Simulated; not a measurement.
# Ga4Cl4Te4, PBE: a self-consistent calculation at fixed positions

Program: an electronic-structure code (development build), plane waves with its own PAW datasets. The cell is disordered. It was generated, and needn't be a real material.

## Input

Lengths are in Å, energies in eV and positions fractional. Keys for the starting density, mixing and convergence are left out.

```yaml
crystal:
  lattice:
    - [9.206218, -0.335735, 0.240202]
    - [-1.166223, 7.286359, 1.554471]
    - [1.023802, 0.3456, 5.782985]
  atoms:
    - { symbol: Ga, position: [0.024346, 0.297724, 0.271207] }
    - { symbol: Ga, position: [0.514443, 0.585037, 0.199256] }
    - { symbol: Ga, position: [0.291461, 0.086763, 0.33518] }
    - { symbol: Ga, position: [0.087293, 0.1475, 0.804402] }
    - { symbol: Cl, position: [0.835035, 0.379968, 0.707084] }
    - { symbol: Cl, position: [0.859202, 0.611438, 0.099935] }
    - { symbol: Cl, position: [0.32711, 0.895985, 0.871876] }
    - { symbol: Cl, position: [0.70226, 0.988146, 0.970806] }
    - { symbol: Te, position: [0.43842, 0.375543, 0.784602] }
    - { symbol: Te, position: [0.768215, 0.783824, 0.558446] }
    - { symbol: Te, position: [0.180534, 0.621849, 0.505327] }
    - { symbol: Te, position: [0.646938, 0.189686, 0.387805] }
kpoints:
  mp_grid: { grid: [2, 3, 3], shift: [0.0, 0.5, 0.5] }
magnetization:
  spin_polarized: false
scf:
  occupations: { method: fermi_dirac }
  lower_state_search: "off"
hamiltonian:
  pseudopotentials: { kind: paw }
  xc: pbe
basis:
  ecutwfc: 420
```

## Result

- Free energy: -47368.6649 eV per cell, -3947.3887 eV per atom (its zero depends on the PAW datasets)
- Energy extrapolated to zero smearing: -47368.4699 eV per cell
- Valence electrons: 144
- k-points at the start of the run: 10
- Spin: not polarised

Electrons near each atom are the smooth valence density's integral over a sphere (radii in Å: Ga 1.40, Cl 1.28, Te 1.40). The spheres may overlap, only waves up to 11 Å⁻¹ are summed, and the values aren't ionic charges.

| Atom | Electrons |
|---|---|
| Ga 1 | 11.50 |
| Ga 2 | 11.47 |
| Ga 3 | 11.51 |
| Ga 4 | 11.49 |
| Cl 5 | 6.08 |
| Cl 6 | 6.07 |
| Cl 7 | 6.08 |
| Cl 8 | 6.06 |
| Te 9 | 13.85 |
| Te 10 | 13.72 |
| Te 11 | 13.83 |
| Te 12 | 13.76 |

Long-wave Fourier components of the smooth valence density, as its integral over the cell times exp(-iG·r), in electrons:

| h k l | d, Å | Re | Im |
|---|---|---|---|
| 1 0 0 | 8.767 | -5.04 | -0.45 |
| 0 1 0 | 7.117 | -6.70 | -16.3 |
| 1 -1 0 | 6.323 | 10.5 | 2.59 |
| 0 0 1 | 5.538 | -20.0 | -3.97 |
| 1 0 1 | 5.325 | -1.81 | 2.44 |
| 0 1 1 | 5.117 | 0.02 | -1.80 |
| 1 1 0 | 4.970 | -4.40 | -2.66 |
| 1 1 1 | 4.537 | -5.70 | -14.5 |
| 2 0 0 | 4.383 | -8.56 | -8.02 |
| 1 -1 -1 | 4.311 | 9.97 | -10.9 |
| 1 0 -1 | 4.227 | -7.54 | -4.37 |
| 2 -1 0 | 4.214 | -14.3 | 15.9 |
| 1 -1 1 | 4.035 | 15.9 | 14.6 |
| 2 0 1 | 3.954 | 12.8 | 7.68 |

This state isn't known to be the ground state.
